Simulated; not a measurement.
# WCu2S4, PBE: a self-consistent calculation at fixed positions

Program: an electronic-structure code (development build), plane waves with its own PAW datasets. The cell is disordered. It was generated, and needn't be a real material.

## Input

Lengths are in Å, energies in eV and positions fractional. Keys for the starting density, mixing and convergence are left out.

```yaml
crystal:
  lattice:
    - [4.618102, -0.667217, -0.659129]
    - [0.010399, 5.244559, 0.038211]
    - [0.210298, 0.373984, 6.58245]
  atoms:
    - { symbol: W, position: [0.139692, 0.087595, 0.754627] }
    - { symbol: Cu, position: [0.162763, 0.579804, 0.070948] }
    - { symbol: Cu, position: [0.694594, 0.502917, 0.736832] }
    - { symbol: S, position: [0.074933, 0.985638, 0.307268] }
    - { symbol: S, position: [0.660154, 0.915762, 0.008278] }
    - { symbol: S, position: [0.645749, 0.333551, 0.203509] }
    - { symbol: S, position: [0.556104, 0.790735, 0.384341] }
kpoints:
  mp_grid: { grid: [4, 4, 3], shift: [0.0, 0.0, 0.5] }
magnetization:
  spin_polarized: false
scf:
  occupations: { method: fermi_dirac }
  lower_state_search: "off"
hamiltonian:
  pseudopotentials: { kind: paw }
  xc: pbe
basis:
  ecutwfc: 420
```

## Result

- Free energy: -27233.0196 eV per cell, -3890.4314 eV per atom (its zero depends on the PAW datasets)
- Energy extrapolated to zero smearing: -27232.8576 eV per cell
- Valence electrons: 76
- k-points at the start of the run: 26
- Spin: not polarised

Electrons near each atom are the smooth valence density's integral over a sphere (radii in Å: W 1.40, Cu 1.40, S 1.32). The spheres may overlap, only waves up to 11 Å⁻¹ are summed, and the values aren't ionic charges.

| Atom | Electrons |
|---|---|
| W 1 | 11.69 |
| Cu 2 | 18.00 |
| Cu 3 | 17.95 |
| S 4 | 4.99 |
| S 5 | 5.03 |
| S 6 | 4.95 |
| S 7 | 4.98 |

Long-wave Fourier components of the smooth valence density, as its integral over the cell times exp(-iG·r), in electrons:

| h k l | d, Å | Re | Im |
|---|---|---|---|
| 0 0 1 | 6.544 | 15.8 | 8.91 |
| 0 1 0 | 5.186 | -15.8 | 5.94 |
| 1 0 0 | 4.638 | 4.58 | -0.02 |
| 0 1 1 | 4.164 | -2.90 | 0.54 |
| 1 0 -1 | 3.994 | 18.7 | -8.61 |
| 0 1 -1 | 3.972 | -18.1 | 9.43 |
| 1 -1 0 | 3.714 | 2.04 | -7.94 |
| 1 0 1 | 3.604 | -4.85 | -12.2 |
| 1 -1 -1 | 3.413 | -31.8 | -8.87 |
| 0 0 2 | 3.272 | -14.6 | -10.7 |
| 1 1 0 | 3.247 | 6.61 | -8.58 |
| 1 -1 1 | 3.074 | 4.25 | 24.5 |
| 1 1 -1 | 2.963 | -27.1 | 14.4 |
| 1 1 1 | 2.857 | 22.4 | 19.2 |

This state isn't known to be the ground state.
